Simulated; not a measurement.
# PdLi2O2, a composed functional: a self-consistent calculation at fixed positions

Program: an electronic-structure code (development build), plane waves with its own PAW datasets. The cell matches entry 1528454 of the Crystallography Open Database, at 1.047 times its volume per atom.

## Input

Lengths are in Å, energies in eV and positions fractional. Keys for the starting density, mixing and convergence are left out.

```yaml
crystal:
  lattice:
    - [0.0, 3.020955, 0.0]
    - [3.797772, 0.0, 0.0]
    - [1.898886, 1.510477, -4.749246]
  atoms:
    - { symbol: Pd, position: [0.0, 0.0, 0.0], spin: 1.0 }
    - { symbol: Li, position: [0.265, 0.265, 0.47] }
    - { symbol: Li, position: [0.735, 0.735, 0.53] }
    - { symbol: O, position: [0.643, 0.143, 0.714] }
    - { symbol: O, position: [0.357, 0.857, 0.286] }
kpoints:
  mp_grid: { grid: [4, 3, 2], shift: [0, 0, 0] }
magnetization:
  spin_polarized: true
scf:
  occupations: { method: fermi_dirac, width: 0.0581 }
hamiltonian:
  pseudopotentials: { kind: paw }
  xc: { preset: r2scan0, exx: 0.331 }
basis:
  ecutwfc: 500
```

## Result

The hybrid ran on the mesh above. Its free energy and density were then corrected to a 6×5×4 mesh, by adding the change that an r2SCAN run showed between the two meshes.

- Free energy: -8532.7677 eV per cell, -1706.5535 eV per atom (its zero depends on the PAW datasets)
- Valence electrons: 36
- k-points at the start of the run: 14
- Spin: collinear, with every site's spin moment under 0.01 μB

Electrons near each atom are the smooth valence density's integral over a sphere (radii in Å: Pd 1.40, Li 1.40, O 0.95). The spheres may overlap, only waves up to 11 Å⁻¹ are summed, and the values aren't ionic charges.

| Atom | Electrons |
|---|---|
| Pd 1 | 17.58 |
| Li 2 | 3.72 |
| Li 3 | 3.72 |
| O 4 | 5.77 |
| O 5 | 5.77 |

Long-wave Fourier components of the smooth valence density, as its integral over the cell times exp(-iG·r), in electrons:

| h k l | d, Å | Re | Im |
|---|---|---|---|
| 0 0 1 | 4.749 | 7.80 | 0.00 |
| 0 1 0 | 3.526 | 18.6 | 0.00 |
| 0 1 1 | 3.526 | 18.6 | 0.00 |
| 1 0 0 | 2.879 | 5.44 | 0.00 |
| 1 0 1 | 2.879 | 5.44 | 0.00 |
| 0 1 2 | 2.432 | 3.44 | 0.00 |
| 0 1 -1 | 2.432 | 3.44 | 0.00 |
| 0 0 2 | 2.375 | 5.84 | 0.00 |
| 1 1 1 | 2.364 | 5.12 | 0.00 |
| 1 -1 0 | 2.364 | 5.12 | 0.00 |
| 1 0 2 | 2.186 | 15.7 | 0.00 |
| 1 0 -1 | 2.186 | 15.7 | 0.00 |
| 1 1 0 | 2.116 | 6.54 | 0.00 |
| 1 1 2 | 2.116 | 6.54 | 0.00 |

This state isn't known to be the ground state.
